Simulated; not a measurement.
# Ba2Fe4S6, r2SCAN: a self-consistent calculation at fixed positions

Program: an electronic-structure code (development build), plane waves with its own PAW datasets. The cell matches entry 1527523 of the Crystallography Open Database, at 0.995 times its volume per atom.

## Input

Lengths are in Å, energies in eV and positions fractional. Keys for the starting density, mixing and convergence are left out.

```yaml
crystal:
  lattice:
    - [4.384294, 5.599977, 0.0]
    - [4.384294, -5.599977, 0.0]
    - [0.0, 0.0, -5.277026]
  atoms:
    - { symbol: Ba, position: [0.6859, 0.3141, 0.75] }
    - { symbol: Ba, position: [0.3141, 0.6859, 0.25] }
    - { symbol: Fe, position: [0.8464, 0.8464, 0.0] }
    - { symbol: Fe, position: [0.1536, 0.1536, 0.5] }
    - { symbol: Fe, position: [0.1536, 0.1536, 0.0] }
    - { symbol: Fe, position: [0.8464, 0.8464, 0.5] }
    - { symbol: S, position: [0.5842, 0.8306, 0.75] }
    - { symbol: S, position: [0.4158, 0.1694, 0.25] }
    - { symbol: S, position: [0.8306, 0.5842, 0.25] }
    - { symbol: S, position: [0.1694, 0.4158, 0.75] }
    - { symbol: S, position: [0.1147, 0.8853, 0.75] }
    - { symbol: S, position: [0.8853, 0.1147, 0.25] }
kpoints:
  mp_grid: { grid: [3, 3, 4], shift: [0.0, 0.0, 0.5] }
magnetization:
  spin_polarized: false
scf:
  occupations: { method: gaussian, width: 0.0597 }
  lower_state_search: "off"
hamiltonian:
  pseudopotentials: { kind: paw }
  xc: r2scan
basis:
  ecutwfc: 500
```

## Result

- Free energy: -35317.5994 eV per cell, -2943.1333 eV per atom (its zero depends on the PAW datasets)
- Energy extrapolated to zero smearing: -35317.5960 eV per cell
- Valence electrons: 120
- k-points at the start of the run: 8
- Spin: not polarised

Electrons near each atom are the smooth valence density's integral over a sphere (radii in Å: Ba 1.40, Fe 1.40, S 1.32). The spheres may overlap, only waves up to 11 Å⁻¹ are summed, and the values aren't ionic charges.

| Atom | Electrons |
|---|---|
| Ba 1 | 7.30 |
| Ba 2 | 7.30 |
| Fe 3 | 16.02 |
| Fe 4 | 16.02 |
| Fe 5 | 16.02 |
| Fe 6 | 16.02 |
| S 7 | 5.40 |
| S 8 | 5.40 |
| S 9 | 5.40 |
| S 10 | 5.40 |
| S 11 | 5.53 |
| S 12 | 5.53 |

Long-wave Fourier components of the smooth valence density, as its integral over the cell times exp(-iG·r), in electrons:

| h k l | d, Å | Re | Im |
|---|---|---|---|
| 0 1 0 | 6.904 | 31.5 | 0.00 |
| 1 0 0 | 6.904 | 31.5 | 0.00 |
| 1 -1 0 | 5.600 | 49.4 | 0.00 |
| 1 1 0 | 4.384 | -13.9 | 0.00 |
| 0 1 1 | 4.193 | 1.78 | 0.00 |
| 0 1 -1 | 4.193 | -1.78 | 0.00 |
| 1 0 1 | 4.193 | -1.78 | 0.00 |
| 1 0 -1 | 4.193 | 1.78 | 0.00 |
| 1 -1 1 | 3.841 | -0.56 | 0.00 |
| 1 -1 -1 | 3.841 | 0.56 | 0.00 |
| 0 2 0 | 3.452 | -22.5 | 0.00 |
| 2 0 0 | 3.452 | -22.5 | 0.00 |
| 1 -2 0 | 3.435 | 34.6 | 0.00 |
| 2 -1 0 | 3.435 | 34.6 | 0.00 |

This state isn't known to be the ground state.
